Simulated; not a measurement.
# Ni2Ho4Cl4, PBE: a self-consistent calculation at fixed positions

Program: an electronic-structure code (development build), plane waves with its own PAW datasets. The cell is a known structure type with other elements put in, then strained and with its atoms displaced. It was generated, and needn't be a real material.

## Input

Lengths are in Å, energies in eV and positions fractional. Keys for the starting density, mixing and convergence are left out.

```yaml
crystal:
  lattice:
    - [4.266667, 0.010585, -0.019777]
    - [-2.124167, 3.691583, 0.012605]
    - [-0.066547, 0.010554, 14.525696]
  atoms:
    - { symbol: Ni, position: [0.979838, 0.971958, 0.25538] }
    - { symbol: Ni, position: [0.990011, 0.009793, 0.75695] }
    - { symbol: Ho, position: [0.346379, 0.663275, 0.613861] }
    - { symbol: Ho, position: [0.68633, 0.346386, 0.12838] }
    - { symbol: Ho, position: [0.327402, 0.666281, 0.886946] }
    - { symbol: Ho, position: [0.705609, 0.342471, 0.376593] }
    - { symbol: Cl, position: [0.006473, 0.008383, 0.00442] }
    - { symbol: Cl, position: [0.992077, 0.999056, 0.496032] }
    - { symbol: Cl, position: [0.342796, 0.660856, 0.253039] }
    - { symbol: Cl, position: [0.682648, 0.313773, 0.747174] }
kpoints:
  mp_grid: { grid: [5, 5, 2], shift: [0.5, 0.5, 0.0] }
magnetization:
  spin_polarized: false
scf:
  occupations: { method: fermi_dirac }
  lower_state_search: "off"
hamiltonian:
  pseudopotentials: { kind: paw }
  xc: pbe
basis:
  ecutwfc: 420
```

## Result

- Free energy: -61273.8314 eV per cell, -6127.3831 eV per atom (its zero depends on the PAW datasets)
- Energy extrapolated to zero smearing: -61272.4631 eV per cell
- Valence electrons: 148
- k-points at the start of the run: 26
- Spin: not polarised

Electrons near each atom are the smooth valence density's integral over a sphere (radii in Å: Ni 1.38, Ho 1.40, Cl 1.28). The spheres may overlap, only waves up to 11 Å⁻¹ are summed, and the values aren't ionic charges.

| Atom | Electrons |
|---|---|
| Ni 1 | 17.61 |
| Ni 2 | 17.56 |
| Ho 3 | 18.94 |
| Ho 4 | 18.96 |
| Ho 5 | 18.95 |
| Ho 6 | 18.98 |
| Cl 7 | 6.23 |
| Cl 8 | 6.23 |
| Cl 9 | 6.31 |
| Cl 10 | 6.27 |

Long-wave Fourier components of the smooth valence density, as its integral over the cell times exp(-iG·r), in electrons:

| h k l | d, Å | Re | Im |
|---|---|---|---|
| 0 0 1 | 14.525 | -0.46 | -2.70 |
| 0 0 2 | 7.263 | -29.1 | 2.64 |
| 0 0 3 | 4.842 | -0.81 | 4.36 |
| 1 0 0 | 3.703 | 8.25 | 5.97 |
| 0 1 0 | 3.697 | 1.54 | 2.11 |
| 1 -1 0 | 3.688 | 1.12 | 4.55 |
| 0 0 4 | 3.631 | -13.2 | -2.45 |
| 1 0 -1 | 3.595 | -30.6 | 0.73 |
| 0 1 1 | 3.584 | -23.6 | 2.73 |
| 1 0 1 | 3.582 | 31.1 | -4.60 |
| 1 -1 -1 | 3.582 | 30.7 | -3.47 |
| 0 1 -1 | 3.581 | 24.4 | -2.31 |
| 1 -1 1 | 3.567 | -30.1 | 0.65 |
| 1 0 -2 | 3.309 | -19.0 | -12.2 |

This state isn't known to be the ground state.
